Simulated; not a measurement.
# TiP, LDA +U: a self-consistent calculation at fixed positions

Program: an electronic-structure code (development build), plane waves with its own PAW datasets. The cell is a known structure type with other elements put in, then strained and with its atoms displaced. It was generated, and needn't be a real material.

## Input

Lengths are in Å, energies in eV and positions fractional. Keys for the starting density, mixing and convergence are left out.

```yaml
crystal:
  lattice:
    - [0.017915, 2.418208, 2.376678]
    - [2.398783, 0.006145, 2.388448]
    - [2.388282, 2.419477, 0.016646]
  atoms:
    - { symbol: Ti, position: [0.018124, 0.917704, 0.010666] }
    - { symbol: P, position: [0.497574, 0.508321, 0.493255] }
kpoints:
  mp_grid: { grid: [7, 6, 6], shift: [0.5, 0.5, 0.5] }
magnetization:
  spin_polarized: false
scf:
  occupations: { method: gaussian, width: 0.1413 }
  lower_state_search: "off"
hamiltonian:
  pseudopotentials: { kind: paw }
  xc: lda
  hubbard:
    projectors: all-electron-ortho-atomic
    sites: [{ species: Ti, l: d, u: 1.92, j: 0.51 }]
basis:
  ecutwfc: 420
```

## Result

- Free energy: -3176.6709 eV per cell, -1588.3354 eV per atom (its zero depends on the PAW datasets)
- Energy extrapolated to zero smearing: -3176.6663 eV per cell
- Valence electrons: 17
- k-points at the start of the run: 126
- Spin: not polarised

Electrons near each atom are the smooth valence density's integral over a sphere (radii in Å: Ti 1.40, P 1.39). The spheres may overlap, only waves up to 11 Å⁻¹ are summed, and the values aren't ionic charges.

| Atom | Electrons |
|---|---|
| Ti 1 | 11.56 |
| P 2 | 5.23 |

Eigenvalues of the Hubbard occupation matrices (for one spin):

- Ti 1 3d: 0.27 0.28 0.28 0.37 0.40

Long-wave Fourier components of the smooth valence density, as its integral over the cell times exp(-iG·r), in electrons:

| h k l | d, Å | Re | Im |
|---|---|---|---|
| 1 1 1 | 2.777 | 4.93 | 2.30 |
| 0 1 0 | 2.768 | 4.41 | 3.54 |
| 0 0 1 | 2.751 | 5.28 | -0.53 |
| 1 0 0 | 2.749 | 5.25 | -0.81 |
| 1 0 1 | 2.416 | 6.90 | -1.02 |
| 0 1 1 | 2.384 | 6.25 | 2.55 |
| 1 1 0 | 2.374 | 6.32 | 2.26 |
| 1 1 2 | 1.700 | 3.61 | 0.99 |
| 2 1 1 | 1.695 | 3.63 | 0.81 |
| 1 -1 0 | 1.694 | 3.02 | -2.19 |
| 1 2 1 | 1.692 | 2.44 | 2.78 |
| 0 1 -1 | 1.692 | 3.11 | 2.04 |
| 1 0 -1 | 1.672 | 3.57 | -0.17 |
| 2 1 2 | 1.456 | 3.01 | 0.51 |

This state isn't known to be the ground state.
